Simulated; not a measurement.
# Ti8Sn4, a composed functional: a self-consistent calculation at fixed positions

Program: an electronic-structure code (development build), plane waves with its own PAW datasets. The cell is strained, with displaced atoms. It was generated, and needn't be a real material.

## Input

Lengths are in Å, energies in eV and positions fractional. Keys for the starting density, mixing and convergence are left out.

```yaml
crystal:
  lattice:
    - [4.692463, 0.047149, -5.67808]
    - [-2.325218, 4.029102, -0.016178]
    - [4.674416, -0.009039, 5.663348]
  atoms:
    - { symbol: Ti, position: [0.283674, 0.705108, 0.037304] }
    - { symbol: Ti, position: [0.801316, 0.658403, 0.555146] }
    - { symbol: Ti, position: [0.217269, 0.348089, 0.464576] }
    - { symbol: Ti, position: [0.701961, 0.357668, 0.939815] }
    - { symbol: Sn, position: [0.04884, 0.673715, 0.272186] }
    - { symbol: Sn, position: [0.531321, 0.705928, 0.793798] }
    - { symbol: Sn, position: [0.480342, 0.377476, 0.218453] }
    - { symbol: Sn, position: [0.959804, 0.338768, 0.706295] }
    - { symbol: Ti, position: [0.012306, 0.021753, 0.005715] }
    - { symbol: Ti, position: [0.497183, 0.99286, 0.501592] }
    - { symbol: Ti, position: [0.269119, 0.024766, 0.756825] }
    - { symbol: Ti, position: [0.73774, 0.00033, 0.213762] }
kpoints:
  mp_grid: { grid: [3, 5, 3], shift: [0.5, 0.5, 0.5] }
magnetization:
  spin_polarized: false
scf:
  occupations: { method: methfessel_paxton, width: 0.0242 }
  lower_state_search: "off"
hamiltonian:
  pseudopotentials: { kind: paw }
  xc:
    exchange: { pbe: { weight: 1.0, kappa: 1.25, mu: 0.1101 } }
    correlation: pbesol
basis:
  ecutwfc: 420
```

## Result

- Free energy: -43524.5908 eV per cell, -3627.0492 eV per atom (its zero depends on the PAW datasets)
- Energy extrapolated to zero smearing: -43524.5908 eV per cell
- Valence electrons: 152
- k-points at the start of the run: 23
- Spin: not polarised

Electrons near each atom are the smooth valence density's integral over a sphere (radii in Å: Ti 1.40, Sn 1.40). The spheres may overlap, only waves up to 11 Å⁻¹ are summed, and the values aren't ionic charges.

| Atom | Electrons |
|---|---|
| Ti 1 | 11.07 |
| Ti 2 | 10.97 |
| Ti 3 | 10.99 |
| Ti 4 | 11.08 |
| Sn 5 | 12.57 |
| Sn 6 | 12.69 |
| Sn 7 | 12.58 |
| Sn 8 | 12.61 |
| Ti 9 | 10.92 |
| Ti 10 | 10.90 |
| Ti 11 | 10.93 |
| Ti 12 | 10.88 |

Long-wave Fourier components of the smooth valence density, as its integral over the cell times exp(-iG·r), in electrons:

| h k l | d, Å | Re | Im |
|---|---|---|---|
| 1 0 0 | 6.633 | -2.63 | -1.30 |
| 0 0 1 | 6.585 | 3.44 | 2.16 |
| 1 0 -1 | 5.670 | 1.49 | 2.02 |
| 0 1 -1 | 4.314 | 1.68 | 0.80 |
| 1 -1 0 | 4.293 | -3.56 | -0.14 |
| 1 0 1 | 4.066 | -0.84 | 0.50 |
| 0 1 0 | 4.038 | -2.61 | 2.71 |
| 1 -1 1 | 4.037 | -3.19 | -2.68 |
| 2 0 -1 | 3.438 | 5.51 | -3.34 |
| 1 0 -2 | 3.418 | -2.40 | 2.95 |
| 2 0 0 | 3.316 | 4.85 | -2.00 |
| 1 1 -1 | 3.305 | -3.59 | 4.84 |
| 0 1 -2 | 3.292 | 2.04 | 2.01 |
| 0 0 2 | 3.292 | -5.08 | -4.32 |

This state isn't known to be the ground state.
